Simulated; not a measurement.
# LiAlO2, a composed functional: a self-consistent calculation at fixed positions

Program: an electronic-structure code (development build), plane waves with its own PAW datasets. The cell matches entry 9009880 of the Crystallography Open Database, at 0.977 times its volume per atom.

## Input

Lengths are in Å, energies in eV and positions fractional. Keys for the starting density, mixing and convergence are left out.

```yaml
crystal:
  lattice:
    - [1.389452, 2.406601, 0.0]
    - [-1.389452, 2.406601, 0.0]
    - [0.0, -1.604397, 4.702465]
  atoms:
    - { symbol: Li, position: [0.0, 0.0, 0.0] }
    - { symbol: Al, position: [0.5, 0.5, 0.5] }
    - { symbol: O, position: [0.2375, 0.2375, 0.7125] }
    - { symbol: O, position: [0.7625, 0.7625, 0.2875] }
kpoints:
  mp_grid: { grid: [5, 5, 3], shift: [0, 0, 0] }
magnetization:
  spin_polarized: false
scf:
  occupations: { method: fermi_dirac }
hamiltonian:
  pseudopotentials: { kind: paw }
  xc: { exchange: pbesol, correlation: pbesol, exx: { coeff: 0.088 } }
basis:
  ecutwfc: 420
```

## Result

The hybrid ran on the mesh above. Its free energy and density were then corrected to a 7×7×4 mesh, by adding the change that a PBEsol run showed between the two meshes.

- Free energy: -1858.3947 eV per cell, -464.5987 eV per atom (its zero depends on the PAW datasets)
- Valence electrons: 18
- k-points at the start of the run: 24
- Spin: not polarised

Electrons near each atom are the smooth valence density's integral over a sphere (radii in Å: Li 1.40, Al 1.40, O 0.95). The spheres may overlap, only waves up to 11 Å⁻¹ are summed, and the values aren't ionic charges.

| Atom | Electrons |
|---|---|
| Li 1 | 3.53 |
| Al 2 | 4.25 |
| O 3 | 5.89 |
| O 4 | 5.89 |

Long-wave Fourier components of the smooth valence density, as its integral over the cell times exp(-iG·r), in electrons:

| h k l | d, Å | Re | Im |
|---|---|---|---|
| 0 0 1 | 4.702 | -1.65 | 0.00 |
| 1 1 -1 | 2.372 | 2.17 | 0.00 |
| 0 1 0 | 2.372 | 2.17 | 0.00 |
| 1 0 0 | 2.372 | 2.17 | 0.00 |
| 0 0 2 | 2.351 | -4.89 | 0.00 |
| 1 1 0 | 2.278 | -5.49 | 0.00 |
| 0 1 -1 | 2.278 | -5.49 | 0.00 |
| 1 0 -1 | 2.278 | -5.49 | 0.00 |
| 0 1 1 | 1.988 | 7.20 | 0.00 |
| 1 1 -2 | 1.988 | 7.20 | 0.00 |
| 1 0 1 | 1.988 | 7.20 | 0.00 |
| 1 1 1 | 1.831 | 3.62 | 0.00 |
| 0 1 -2 | 1.831 | 3.62 | 0.00 |
| 1 0 -2 | 1.831 | 3.62 | 0.00 |

This state isn't known to be the ground state.
